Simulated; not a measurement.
# K2Al2F8, a composed functional: a self-consistent calculation at fixed positions

Program: an electronic-structure code (development build), plane waves with its own PAW datasets. The cell matches entry 1000127 of the Crystallography Open Database, at 1.008 times its volume per atom.

## Input

Lengths are in Å, energies in eV and positions fractional. Keys for the starting density, mixing and convergence are left out.

```yaml
crystal:
  lattice:
    - [5.056065, 0.0, 0.0]
    - [0.0, 5.056065, 0.0]
    - [0.0, 0.0, 6.173007]
  atoms:
    - { symbol: K, position: [0.0, 0.5, 0.5] }
    - { symbol: K, position: [0.5, 0.0, 0.5] }
    - { symbol: Al, position: [0.0, 0.0, 0.0] }
    - { symbol: Al, position: [0.5, 0.5, 0.0] }
    - { symbol: F, position: [0.0, 0.0, 0.2859] }
    - { symbol: F, position: [0.5, 0.5, 0.7141] }
    - { symbol: F, position: [0.0, 0.0, 0.7141] }
    - { symbol: F, position: [0.5, 0.5, 0.2859] }
    - { symbol: F, position: [0.294, 0.794, 0.0] }
    - { symbol: F, position: [0.206, 0.294, 0.0] }
    - { symbol: F, position: [0.706, 0.206, 0.0] }
    - { symbol: F, position: [0.794, 0.706, 0.0] }
kpoints:
  mp_grid: { grid: [4, 4, 3], shift: [0.0, 0.0, 0.0] }
magnetization:
  spin_polarized: false
scf:
  occupations: { method: methfessel_paxton, width: 0.0704 }
  lower_state_search: "off"
hamiltonian:
  pseudopotentials: { kind: paw }
  xc: { exchange: b88, correlation: lyp }
basis:
  ecutwfc: 420
```

## Result

- Free energy: -10673.8515 eV per cell, -889.4876 eV per atom (its zero depends on the PAW datasets)
- Energy extrapolated to zero smearing: -10673.8515 eV per cell
- Valence electrons: 80
- k-points at the start of the run: 12
- Spin: not polarised

Electrons near each atom are the smooth valence density's integral over a sphere (radii in Å: K 1.40, Al 1.40, F 0.96). The spheres may overlap, only waves up to 11 Å⁻¹ are summed, and the values aren't ionic charges.

| Atom | Electrons |
|---|---|
| K 1 | 7.81 |
| K 2 | 7.81 |
| Al 3 | 4.83 |
| Al 4 | 4.83 |
| F 5 | 6.77 |
| F 6 | 6.77 |
| F 7 | 6.77 |
| F 8 | 6.77 |
| F 9 | 6.83 |
| F 10 | 6.83 |
| F 11 | 6.83 |
| F 12 | 6.83 |

Long-wave Fourier components of the smooth valence density, as its integral over the cell times exp(-iG·r), in electrons:

| h k l | d, Å | Re | Im |
|---|---|---|---|
| 0 0 1 | 6.173 | 9.28 | 0.00 |
| 1 1 0 | 3.575 | 12.1 | 0.00 |
| 1 -1 0 | 3.575 | 12.1 | 0.00 |
| 1 1 1 | 3.094 | 4.53 | 0.00 |
| 1 1 -1 | 3.094 | 4.53 | 0.00 |
| 1 -1 1 | 3.094 | 4.53 | 0.00 |
| 1 -1 -1 | 3.094 | 4.53 | 0.00 |
| 0 0 2 | 3.087 | 13.3 | 0.00 |
| 0 2 0 | 2.528 | 11.7 | 0.00 |
| 2 0 0 | 2.528 | 11.7 | 0.00 |
| 0 2 1 | 2.340 | -27.6 | 0.00 |
| 0 2 -1 | 2.340 | -27.6 | 0.00 |
| 2 0 1 | 2.340 | -27.6 | 0.00 |
| 2 0 -1 | 2.340 | -27.6 | 0.00 |

This state isn't known to be the ground state.
